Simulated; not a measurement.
# Ir6SiRb2, HSE06: a self-consistent calculation at fixed positions

Program: an electronic-structure code (development build), plane waves with its own PAW datasets. The cell is a known structure type with other elements put in, at an estimated volume. It was generated, and needn't be a real material.

## Input

Lengths are in Å, energies in eV and positions fractional. Keys for the starting density, mixing and convergence are left out.

```yaml
crystal:
  lattice:
    - [0.0, 4.596262, 4.596262]
    - [4.596262, 0.0, 4.596262]
    - [4.596262, 4.596262, 0.0]
  atoms:
    - { symbol: Ir, position: [0.74535, 0.25465, 0.25465] }
    - { symbol: Ir, position: [0.25465, 0.74535, 0.25465] }
    - { symbol: Ir, position: [0.25465, 0.74535, 0.74535] }
    - { symbol: Ir, position: [0.74535, 0.25465, 0.74535] }
    - { symbol: Ir, position: [0.25465, 0.25465, 0.74535] }
    - { symbol: Ir, position: [0.74535, 0.74535, 0.25465] }
    - { symbol: Si, position: [0.5, 0.5, 0.5] }
    - { symbol: Rb, position: [0.25, 0.25, 0.25] }
    - { symbol: Rb, position: [0.75, 0.75, 0.75] }
kpoints:
  mp_grid: { grid: [2, 2, 2], shift: [0, 0, 0] }
magnetization:
  spin_polarized: false
scf:
  occupations: { method: gaussian, width: 0.0228 }
hamiltonian:
  pseudopotentials: { kind: paw }
  xc: hse06
basis:
  ecutwfc: 420
```

## Result

The hybrid ran on the mesh above. Its free energy and density were then corrected to a 4×4×4 mesh, by adding the change that a PBE run showed between the two meshes.

- Free energy: -78784.9094 eV per cell, -8753.8788 eV per atom (its zero depends on the PAW datasets)
- Valence electrons: 124
- k-points at the start of the run: 3
- Spin: not polarised

Electrons near each atom are the smooth valence density's integral over a sphere (radii in Å: Ir 1.40, Si 1.40, Rb 1.40). The spheres may overlap, only waves up to 11 Å⁻¹ are summed, and the values aren't ionic charges.

| Atom | Electrons |
|---|---|
| Ir 1 | 15.68 |
| Ir 2 | 15.68 |
| Ir 3 | 15.68 |
| Ir 4 | 15.68 |
| Ir 5 | 15.68 |
| Ir 6 | 15.68 |
| Si 7 | 5.23 |
| Rb 8 | 7.60 |
| Rb 9 | 7.60 |

Long-wave Fourier components of the smooth valence density, as its integral over the cell times exp(-iG·r), in electrons:

| h k l | d, Å | Re | Im |
|---|---|---|---|
| 0 0 1 | 5.307 | -5.24 | 0.00 |
| 0 1 0 | 5.307 | -5.24 | 0.00 |
| 1 0 0 | 5.307 | -5.24 | 0.00 |
| 1 1 1 | 5.307 | -5.24 | 0.00 |
| 0 1 1 | 4.596 | 16.5 | 0.00 |
| 1 0 1 | 4.596 | 16.5 | 0.00 |
| 1 1 0 | 4.596 | 16.5 | 0.00 |
| 0 1 -1 | 3.250 | -10.8 | 0.00 |
| 1 0 -1 | 3.250 | -10.8 | 0.00 |
| 1 1 2 | 3.250 | -10.8 | 0.00 |
| 1 2 1 | 3.250 | -10.8 | 0.00 |
| 1 -1 0 | 3.250 | -10.8 | 0.00 |
| 2 1 1 | 3.250 | -10.8 | 0.00 |
| 0 1 2 | 2.772 | -0.23 | 0.00 |

This state isn't known to be the ground state.
